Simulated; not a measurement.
# YHg, PBEsol: a self-consistent calculation at fixed positions

Program: an electronic-structure code (development build), plane waves with its own PAW datasets. The cell is a known structure type with other elements put in, at an estimated volume. It was generated, and needn't be a real material.

## Input

Lengths are in Å, energies in eV and positions fractional. Keys for the starting density, mixing and convergence are left out.

```yaml
crystal:
  lattice:
    - [3.759063, 0.0, 0.0]
    - [0.0, 3.759063, 0.0]
    - [0.0, 0.0, 3.759063]
  atoms:
    - { symbol: "Y", position: [0.5, 0.5, 0.5] }
    - { symbol: Hg, position: [0.0, 0.0, 0.0] }
kpoints:
  mp_grid: { grid: [5, 5, 5], shift: [0.5, 0.5, 0.5] }
magnetization:
  spin_polarized: false
scf:
  occupations: { method: fermi_dirac, width: 0.0803 }
  lower_state_search: "off"
hamiltonian:
  pseudopotentials: { kind: paw }
  xc: pbesol
basis:
  ecutwfc: 420
```

## Result

- Free energy: -17464.2868 eV per cell, -8732.1434 eV per atom (its zero depends on the PAW datasets)
- Energy extrapolated to zero smearing: -17464.2670 eV per cell
- Valence electrons: 31
- k-points at the start of the run: 10
- Spin: not polarised

Electrons near each atom are the smooth valence density's integral over a sphere (radii in Å: Y 1.40, Hg 1.40). The spheres may overlap, only waves up to 11 Å⁻¹ are summed, and the values aren't ionic charges.

| Atom | Electrons |
|---|---|
| Y 1 | 8.75 |
| Hg 2 | 18.65 |

Long-wave Fourier components of the smooth valence density, as its integral over the cell times exp(-iG·r), in electrons:

| h k l | d, Å | Re | Im |
|---|---|---|---|
| 0 0 1 | 3.759 | 8.19 | 0.00 |
| 0 1 0 | 3.759 | 8.19 | 0.00 |
| 1 0 0 | 3.759 | 8.19 | 0.00 |
| 0 1 1 | 2.658 | 15.6 | 0.00 |
| 0 1 -1 | 2.658 | 15.6 | 0.00 |
| 1 0 1 | 2.658 | 15.6 | 0.00 |
| 1 0 -1 | 2.658 | 15.6 | 0.00 |
| 1 1 0 | 2.658 | 15.6 | 0.00 |
| 1 -1 0 | 2.658 | 15.6 | 0.00 |
| 1 1 1 | 2.170 | 5.26 | 0.00 |
| 1 1 -1 | 2.170 | 5.26 | 0.00 |
| 1 -1 1 | 2.170 | 5.26 | 0.00 |
| 1 -1 -1 | 2.170 | 5.26 | 0.00 |
| 0 0 2 | 1.879 | 9.43 | 0.00 |

This state isn't known to be the ground state.
